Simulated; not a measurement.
# Ba3MgTa2O9, a composed functional: a self-consistent calculation at fixed positions

Program: an electronic-structure code (development build), plane waves with its own PAW datasets. The cell is strained, with displaced atoms. It was generated, and needn't be a real material.

## Input

Lengths are in Å, energies in eV and positions fractional. Keys for the starting density, mixing and convergence are left out.

```yaml
crystal:
  lattice:
    - [5.866511, 0.026932, 0.077516]
    - [-2.909927, 4.957696, 0.07864]
    - [0.095237, 0.166549, 7.035792]
  atoms:
    - { symbol: Ba, position: [0.341564, 0.660716, 0.679118] }
    - { symbol: Ba, position: [0.694285, 0.343085, 0.320372] }
    - { symbol: Ba, position: [0.005452, 0.019434, 0.997929] }
    - { symbol: Mg, position: [0.991273, 0.99196, 0.510033] }
    - { symbol: Ta, position: [0.34, 0.680311, 0.183649] }
    - { symbol: Ta, position: [0.651626, 0.313956, 0.811897] }
    - { symbol: O, position: [0.53127, 0.007728, 0.002791] }
    - { symbol: O, position: [0.979635, 0.504134, 0.981895] }
    - { symbol: O, position: [0.505834, 0.504455, 0.994082] }
    - { symbol: O, position: [0.187563, 0.36037, 0.323653] }
    - { symbol: O, position: [0.668127, 0.85111, 0.336639] }
    - { symbol: O, position: [0.169086, 0.817756, 0.323351] }
    - { symbol: O, position: [0.333917, 0.191698, 0.678103] }
    - { symbol: O, position: [0.856129, 0.676302, 0.682152] }
    - { symbol: O, position: [0.803434, 0.162529, 0.679073] }
kpoints:
  mp_grid: { grid: [4, 4, 3], shift: [0.5, 0.0, 0.0] }
magnetization:
  spin_polarized: false
scf:
  occupations: { method: fermi_dirac }
  lower_state_search: "off"
hamiltonian:
  pseudopotentials: { kind: paw }
  xc: { exchange: r2scan, correlation: pbesol }
basis:
  ecutwfc: 500
```

## Result

- Free energy: -44920.2363 eV per cell, -2994.6824 eV per atom (its zero depends on the PAW datasets)
- Energy extrapolated to zero smearing: -44920.2363 eV per cell
- Valence electrons: 120
- k-points at the start of the run: 24
- Spin: not polarised

Electrons near each atom are the smooth valence density's integral over a sphere (radii in Å: Ba 1.40, Mg 1.40, Ta 1.40, O 0.95). The spheres may overlap, only waves up to 11 Å⁻¹ are summed, and the values aren't ionic charges.

| Atom | Electrons |
|---|---|
| Ba 1 | 7.41 |
| Ba 2 | 7.40 |
| Ba 3 | 7.40 |
| Mg 4 | 9.51 |
| Ta 5 | 12.00 |
| Ta 6 | 12.18 |
| O 7 | 5.87 |
| O 8 | 5.75 |
| O 9 | 5.78 |
| O 10 | 5.84 |
| O 11 | 5.76 |
| O 12 | 5.84 |
| O 13 | 5.81 |
| O 14 | 5.81 |
| O 15 | 5.90 |

Long-wave Fourier components of the smooth valence density, as its integral over the cell times exp(-iG·r), in electrons:

| h k l | d, Å | Re | Im |
|---|---|---|---|
| 0 0 1 | 7.028 | 2.47 | 1.99 |
| 1 0 0 | 5.069 | -2.45 | 2.35 |
| 1 -1 0 | 5.032 | -3.32 | 1.54 |
| 0 1 0 | 4.967 | -1.16 | 0.02 |
| 1 0 1 | 4.206 | -24.3 | 0.71 |
| 0 1 1 | 4.149 | 4.32 | -1.00 |
| 1 -1 -1 | 4.094 | -24.6 | -2.37 |
| 1 -1 1 | 4.089 | 3.31 | 1.55 |
| 1 0 -1 | 4.023 | 2.02 | 0.72 |
| 0 1 -1 | 3.969 | -24.7 | -1.73 |
| 0 0 2 | 3.514 | -7.12 | 0.97 |
| 1 0 2 | 2.953 | 3.55 | 2.23 |
| 0 1 2 | 2.935 | 15.3 | -1.62 |
| 2 -1 0 | 2.932 | 15.8 | -6.46 |

This state isn't known to be the ground state.
